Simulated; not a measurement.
# Sc3RuC3, PBE: a self-consistent calculation at fixed positions

Program: an electronic-structure code (development build), plane waves with its own PAW datasets. The cell is a crystal's, with a point defect. It was generated, and needn't be a real material.

## Input

Lengths are in Å, energies in eV and positions fractional. Keys for the starting density, mixing and convergence are left out.

```yaml
crystal:
  lattice:
    - [-0.002409, 4.472204, -0.000547]
    - [3.303277, -0.001776, 0.000261]
    - [1.649947, 2.235969, -6.188015]
  atoms:
    - { symbol: Sc, position: [0.506862, 0.981203, 0.004314] }
    - { symbol: Sc, position: [0.197274, 0.159441, 0.624172] }
    - { symbol: Sc, position: [0.816875, 0.830103, 0.376694] }
    - { symbol: Ru, position: [0.00996, 0.497094, 0.994121] }
    - { symbol: C, position: [0.51035, 0.349805, 0.26546] }
    - { symbol: C, position: [0.236031, 0.359077, 0.253976] }
    - { symbol: C, position: [0.793418, 0.657527, 0.743069] }
kpoints:
  mp_grid: { grid: [4, 6, 3], shift: [0.0, 0.0, 0.5] }
magnetization:
  spin_polarized: false
scf:
  occupations: { method: fermi_dirac }
  lower_state_search: "off"
hamiltonian:
  pseudopotentials: { kind: paw }
  xc: pbe
basis:
  ecutwfc: 420
```

## Result

- Free energy: -13040.3930 eV per cell, -1862.9133 eV per atom (its zero depends on the PAW datasets)
- Energy extrapolated to zero smearing: -13040.3209 eV per cell
- Valence electrons: 61
- k-points at the start of the run: 38
- Spin: not polarised

Electrons near each atom are the smooth valence density's integral over a sphere (radii in Å: Sc 1.40, Ru 1.40, C 1.06). The spheres may overlap, only waves up to 11 Å⁻¹ are summed, and the values aren't ionic charges.

| Atom | Electrons |
|---|---|
| Sc 1 | 9.95 |
| Sc 2 | 9.81 |
| Sc 3 | 9.78 |
| Ru 4 | 15.31 |
| C 5 | 4.47 |
| C 6 | 4.49 |
| C 7 | 3.64 |

Long-wave Fourier components of the smooth valence density, as its integral over the cell times exp(-iG·r), in electrons:

| h k l | d, Å | Re | Im |
|---|---|---|---|
| 0 0 1 | 6.188 | 9.54 | -3.14 |
| 1 0 1 | 4.206 | 4.84 | 3.46 |
| 1 0 0 | 4.206 | 8.26 | -0.45 |
| 0 1 0 | 3.192 | -1.11 | -1.12 |
| 0 1 1 | 3.191 | -6.19 | 2.06 |
| 0 0 2 | 3.094 | 9.28 | 0.75 |
| 1 0 2 | 3.033 | -6.56 | 0.61 |
| 1 0 -1 | 3.032 | -3.68 | -3.35 |
| 1 -1 0 | 2.658 | 1.12 | -1.10 |
| 1 1 1 | 2.656 | 0.49 | -2.06 |
| 0 1 -1 | 2.579 | -8.33 | -0.52 |
| 0 1 2 | 2.578 | -7.96 | 0.57 |
| 1 -1 1 | 2.443 | -18.2 | 0.95 |
| 1 -1 -1 | 2.442 | -22.6 | 3.56 |

This state isn't known to be the ground state.
